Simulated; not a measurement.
# P2Zn2O4, PBEsol: a self-consistent calculation at fixed positions

Program: an electronic-structure code (development build), plane waves with its own PAW datasets. The cell is a known structure type with other elements put in, at an estimated volume. It was generated, and needn't be a real material.

## Input

Lengths are in Å, energies in eV and positions fractional. Keys for the starting density, mixing and convergence are left out.

```yaml
crystal:
  lattice:
    - [3.48839, 0.0, 0.0]
    - [1.744195, -7.13068, 0.0]
    - [0.0, 0.0, -4.411788]
  atoms:
    - { symbol: P, position: [0.0, 0.0, 0.0] }
    - { symbol: P, position: [0.0, 0.0, 0.5] }
    - { symbol: Zn, position: [0.325, 0.35, 0.75] }
    - { symbol: Zn, position: [0.675, 0.65, 0.25] }
    - { symbol: O, position: [0.706, 0.588, 0.75] }
    - { symbol: O, position: [0.294, 0.412, 0.25] }
    - { symbol: O, position: [0.925, 0.15, 0.75] }
    - { symbol: O, position: [0.075, 0.85, 0.25] }
kpoints:
  mp_grid: { grid: [5, 3, 4], shift: [0.0, 0.5, 0.0] }
magnetization:
  spin_polarized: false
scf:
  occupations: { method: gaussian, width: 0.2724 }
  lower_state_search: "off"
hamiltonian:
  pseudopotentials: { kind: paw }
  xc: pbesol
basis:
  ecutwfc: 420
```

## Result

- Free energy: -10273.3198 eV per cell, -1284.1650 eV per atom (its zero depends on the PAW datasets)
- Energy extrapolated to zero smearing: -10273.2460 eV per cell
- Valence electrons: 58
- k-points at the start of the run: 24
- Spin: not polarised

Electrons near each atom are the smooth valence density's integral over a sphere (radii in Å: P 1.39, Zn 1.40, O 0.95). The spheres may overlap, only waves up to 11 Å⁻¹ are summed, and the values aren't ionic charges.

| Atom | Electrons |
|---|---|
| P 1 | 7.36 |
| P 2 | 7.36 |
| Zn 3 | 10.90 |
| Zn 4 | 10.90 |
| O 5 | 5.40 |
| O 6 | 5.40 |
| O 7 | 6.13 |
| O 8 | 6.13 |

Long-wave Fourier components of the smooth valence density, as its integral over the cell times exp(-iG·r), in electrons:

| h k l | d, Å | Re | Im |
|---|---|---|---|
| 0 1 0 | 7.131 | -8.10 | 0.00 |
| 0 1 1 | 3.752 | 17.3 | 0.00 |
| 0 1 -1 | 3.752 | -17.3 | 0.00 |
| 0 2 0 | 3.565 | 0.49 | 0.00 |
| 1 0 0 | 3.389 | 1.73 | 0.00 |
| 1 1 0 | 3.389 | 1.73 | 0.00 |
| 1 2 0 | 2.812 | 26.3 | 0.00 |
| 1 -1 0 | 2.812 | 26.3 | 0.00 |
| 0 2 1 | 2.773 | -0.08 | 0.00 |
| 0 2 -1 | 2.773 | 0.08 | 0.00 |
| 1 0 1 | 2.687 | 2.49 | 0.00 |
| 1 0 -1 | 2.687 | -2.49 | 0.00 |
| 1 1 1 | 2.687 | -2.49 | 0.00 |
| 1 1 -1 | 2.687 | 2.49 | 0.00 |

This state isn't known to be the ground state.
